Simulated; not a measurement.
# Er2BaNiO5, PBE: a self-consistent calculation at fixed positions

Program: an electronic-structure code (development build), plane waves with its own PAW datasets. The cell is strained, with displaced atoms. It was generated, and needn't be a real material.

## Input

Lengths are in Å, energies in eV and positions fractional. Keys for the starting density, mixing and convergence are left out.

```yaml
crystal:
  lattice:
    - [0.08933, 5.632616, -0.096593]
    - [3.824958, 0.058417, 0.067519]
    - [1.855552, 2.940562, -5.639308]
  atoms:
    - { symbol: Er, position: [0.202116, 0.226134, 0.593358] }
    - { symbol: Er, position: [0.804744, 0.814585, 0.358577] }
    - { symbol: Ba, position: [0.493567, 0.99652, 0.003943] }
    - { symbol: Ni, position: [0.006848, 0.468676, 0.011696] }
    - { symbol: O, position: [0.393808, 0.662611, 0.692059] }
    - { symbol: O, position: [0.928577, 0.655032, 0.719836] }
    - { symbol: O, position: [0.584318, 0.358554, 0.309418] }
    - { symbol: O, position: [0.152927, 0.35178, 0.286836] }
    - { symbol: O, position: [0.977998, 0.040669, 0.008108] }
kpoints:
  mp_grid: { grid: [4, 5, 3], shift: [0.5, 0.0, 0.0] }
magnetization:
  spin_polarized: false
scf:
  occupations: { method: fermi_dirac }
  lower_state_search: "off"
hamiltonian:
  pseudopotentials: { kind: paw }
  xc: pbe
basis:
  ecutwfc: 420
```

## Result

- Free energy: -38805.5515 eV per cell, -4311.7279 eV per atom (its zero depends on the PAW datasets)
- Energy extrapolated to zero smearing: -38804.9854 eV per cell
- Valence electrons: 102
- k-points at the start of the run: 30
- Spin: not polarised

Electrons near each atom are the smooth valence density's integral over a sphere (radii in Å: Er 1.40, Ba 1.40, Ni 1.38, O 0.95). The spheres may overlap, only waves up to 11 Å⁻¹ are summed, and the values aren't ionic charges.

| Atom | Electrons |
|---|---|
| Er 1 | 20.36 |
| Er 2 | 20.31 |
| Ba 3 | 7.41 |
| Ni 4 | 18.43 |
| O 5 | 5.61 |
| O 6 | 5.60 |
| O 7 | 5.69 |
| O 8 | 5.65 |
| O 9 | 5.91 |

Long-wave Fourier components of the smooth valence density, as its integral over the cell times exp(-iG·r), in electrons:

| h k l | d, Å | Re | Im |
|---|---|---|---|
| 0 0 1 | 5.620 | -5.30 | -5.79 |
| 1 0 1 | 5.104 | 30.3 | 3.43 |
| 1 0 0 | 4.963 | 25.6 | -3.19 |
| 0 1 0 | 3.659 | -7.68 | -4.62 |
| 0 1 1 | 3.579 | -3.17 | -2.30 |
| 1 1 1 | 3.210 | 16.5 | -1.89 |
| 1 0 2 | 3.170 | -13.7 | -8.76 |
| 1 -1 0 | 3.116 | 17.9 | 7.96 |
| 1 0 -1 | 3.070 | -8.69 | 4.36 |
| 2 0 1 | 2.814 | 31.6 | 5.32 |
| 0 0 2 | 2.810 | 8.44 | -1.37 |
| 1 1 0 | 2.800 | -34.3 | 3.00 |
| 1 -1 1 | 2.783 | -32.0 | -3.02 |
| 1 1 2 | 2.774 | -29.2 | -6.32 |

This state isn't known to be the ground state.
